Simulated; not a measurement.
# Br4Ba4H4, PBE: a self-consistent calculation at fixed positions

Program: an electronic-structure code (development build), plane waves with its own PAW datasets. The cell is disordered. It was generated, and needn't be a real material.

## Input

Lengths are in Å, energies in eV and positions fractional. Keys for the starting density, mixing and convergence are left out.

```yaml
crystal:
  lattice:
    - [7.265468, 0.096315, -0.221271]
    - [2.319907, 6.608678, -0.924499]
    - [0.098037, -1.451786, 7.065286]
  atoms:
    - { symbol: Br, position: [0.989575, 0.461925, 0.186532] }
    - { symbol: Br, position: [0.739436, 0.869793, 0.352219] }
    - { symbol: Br, position: [0.047129, 0.623418, 0.779033] }
    - { symbol: Br, position: [0.493182, 0.233383, 0.300656] }
    - { symbol: Ba, position: [0.350038, 0.631675, 0.115437] }
    - { symbol: Ba, position: [0.075682, 0.170566, 0.4837] }
    - { symbol: Ba, position: [0.568087, 0.650782, 0.625376] }
    - { symbol: Ba, position: [0.770623, 0.110926, 0.886494] }
    - { symbol: H, position: [0.16769, 0.914314, 0.767364] }
    - { symbol: H, position: [0.276689, 0.47944, 0.544965] }
    - { symbol: H, position: [0.433011, 0.050487, 0.024381] }
    - { symbol: H, position: [0.423019, 0.250525, 0.592824] }
kpoints:
  mp_grid: { grid: [3, 3, 3], shift: [0.0, 0.0, 0.5] }
magnetization:
  spin_polarized: false
scf:
  occupations: { method: fermi_dirac }
  lower_state_search: "off"
hamiltonian:
  pseudopotentials: { kind: paw }
  xc: pbe
basis:
  ecutwfc: 420
```

## Result

- Free energy: -34997.5438 eV per cell, -2916.4620 eV per atom (its zero depends on the PAW datasets)
- Energy extrapolated to zero smearing: -34997.4345 eV per cell
- Valence electrons: 72
- k-points at the start of the run: 14
- Spin: not polarised

Electrons near each atom are the smooth valence density's integral over a sphere (radii in Å: Br 1.40, Ba 1.40, H 0.66). The spheres may overlap, only waves up to 11 Å⁻¹ are summed, and the values aren't ionic charges.

| Atom | Electrons |
|---|---|
| Br 1 | 6.11 |
| Br 2 | 6.15 |
| Br 3 | 6.10 |
| Br 4 | 6.12 |
| Ba 5 | 7.35 |
| Ba 6 | 7.35 |
| Ba 7 | 7.36 |
| Ba 8 | 7.35 |
| H 9 | 0.58 |
| H 10 | 0.53 |
| H 11 | 0.55 |
| H 12 | 0.55 |

Long-wave Fourier components of the smooth valence density, as the integral over the cell of the density times exp(-iG·r), in electrons:

| h k l | d, Å | Re | Im |
|---|---|---|---|
| 0 0 1 | 6.820 | -4.15 | -3.60 |
| 1 0 0 | 6.790 | 0.12 | 2.66 |
| 0 1 0 | 6.271 | -4.40 | 0.42 |
| 1 1 0 | 5.738 | -0.19 | 5.08 |
| 0 1 -1 | 5.616 | 2.05 | 1.07 |
| 1 0 1 | 5.070 | -1.66 | 3.16 |
| 1 1 -1 | 4.942 | 3.93 | 2.71 |
| 1 0 -1 | 4.589 | 3.33 | -3.84 |
| 0 1 1 | 4.011 | -6.46 | 3.11 |
| 1 1 1 | 3.990 | 7.69 | 12.8 |
| 1 -1 0 | 3.957 | -0.48 | 10.7 |
| 1 -1 1 | 3.897 | -13.7 | 1.00 |
| 2 1 0 | 3.565 | -9.58 | -5.56 |
| 0 1 -2 | 3.514 | -1.62 | -18.2 |

This state isn't known to be the ground state.
